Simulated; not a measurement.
# Yb2B2O6, PBE: a self-consistent calculation at fixed positions

Program: an electronic-structure code (development build), plane waves with its own PAW datasets. The cell matches entry 7209473 of the Crystallography Open Database, at 1.000 times its volume per atom.

## Input

Lengths are in Å, energies in eV and positions fractional. Keys for the starting density, mixing and convergence are left out.

```yaml
crystal:
  lattice:
    - [2.460379, 4.261501, 0.0]
    - [-2.460379, 4.261501, 0.0]
    - [0.0, -2.841001, 5.434733]
  atoms:
    - { symbol: Yb, position: [0.0, 0.0, 0.0] }
    - { symbol: Yb, position: [0.5, 0.5, 0.5] }
    - { symbol: B, position: [0.25, 0.25, 0.75] }
    - { symbol: B, position: [0.75, 0.75, 0.25] }
    - { symbol: O, position: [0.5301, 0.25, 0.75] }
    - { symbol: O, position: [0.9699, 0.5301, 0.75] }
    - { symbol: O, position: [0.25, 0.9699, 0.75] }
    - { symbol: O, position: [0.4699, 0.75, 0.25] }
    - { symbol: O, position: [0.0301, 0.4699, 0.25] }
    - { symbol: O, position: [0.75, 0.0301, 0.25] }
kpoints:
  mp_grid: { grid: [5, 5, 4], shift: [0.0, 0.0, 0.5] }
magnetization:
  spin_polarized: false
scf:
  occupations: { method: fermi_dirac }
  lower_state_search: "off"
hamiltonian:
  pseudopotentials: { kind: paw }
  xc: pbe
basis:
  ecutwfc: 420
```

## Result

- Free energy: -31319.2133 eV per cell, -3131.9213 eV per atom (its zero depends on the PAW datasets)
- Energy extrapolated to zero smearing: -31318.9555 eV per cell
- Valence electrons: 90
- k-points at the start of the run: 30
- Spin: not polarised

Electrons near each atom are the smooth valence density's integral over a sphere (radii in Å: Yb 1.40, B 1.15, O 0.95). The spheres may overlap, only waves up to 11 Å⁻¹ are summed, and the values aren't ionic charges.

| Atom | Electrons |
|---|---|
| Yb 1 | 22.12 |
| Yb 2 | 22.12 |
| B 3 | 5.33 |
| B 4 | 5.33 |
| O 5 | 5.90 |
| O 6 | 5.90 |
| O 7 | 5.90 |
| O 8 | 5.90 |
| O 9 | 5.90 |
| O 10 | 5.90 |

Long-wave Fourier components of the smooth valence density, as its integral over the cell times exp(-iG·r), in electrons:

| h k l | d, Å | Re | Im |
|---|---|---|---|
| 0 1 -1 | 3.777 | 27.2 | 0.00 |
| 1 0 -1 | 3.777 | 27.2 | 0.00 |
| 1 1 0 | 3.777 | 27.2 | 0.00 |
| 0 1 1 | 2.946 | 40.2 | 0.00 |
| 1 0 1 | 2.946 | 40.2 | 0.00 |
| 1 1 -2 | 2.946 | 40.2 | 0.00 |
| 0 0 2 | 2.717 | 3.21 | 0.00 |
| 1 -1 0 | 2.460 | 20.0 | 0.00 |
| 1 2 -1 | 2.460 | 20.0 | 0.00 |
| 2 1 -1 | 2.460 | 20.0 | 0.00 |
| 1 -1 1 | 2.241 | 16.6 | 0.00 |
| 1 -1 -1 | 2.241 | -16.6 | 0.00 |
| 1 2 -2 | 2.241 | -16.6 | 0.00 |
| 2 1 -2 | 2.241 | 16.6 | 0.00 |

This state isn't known to be the ground state.
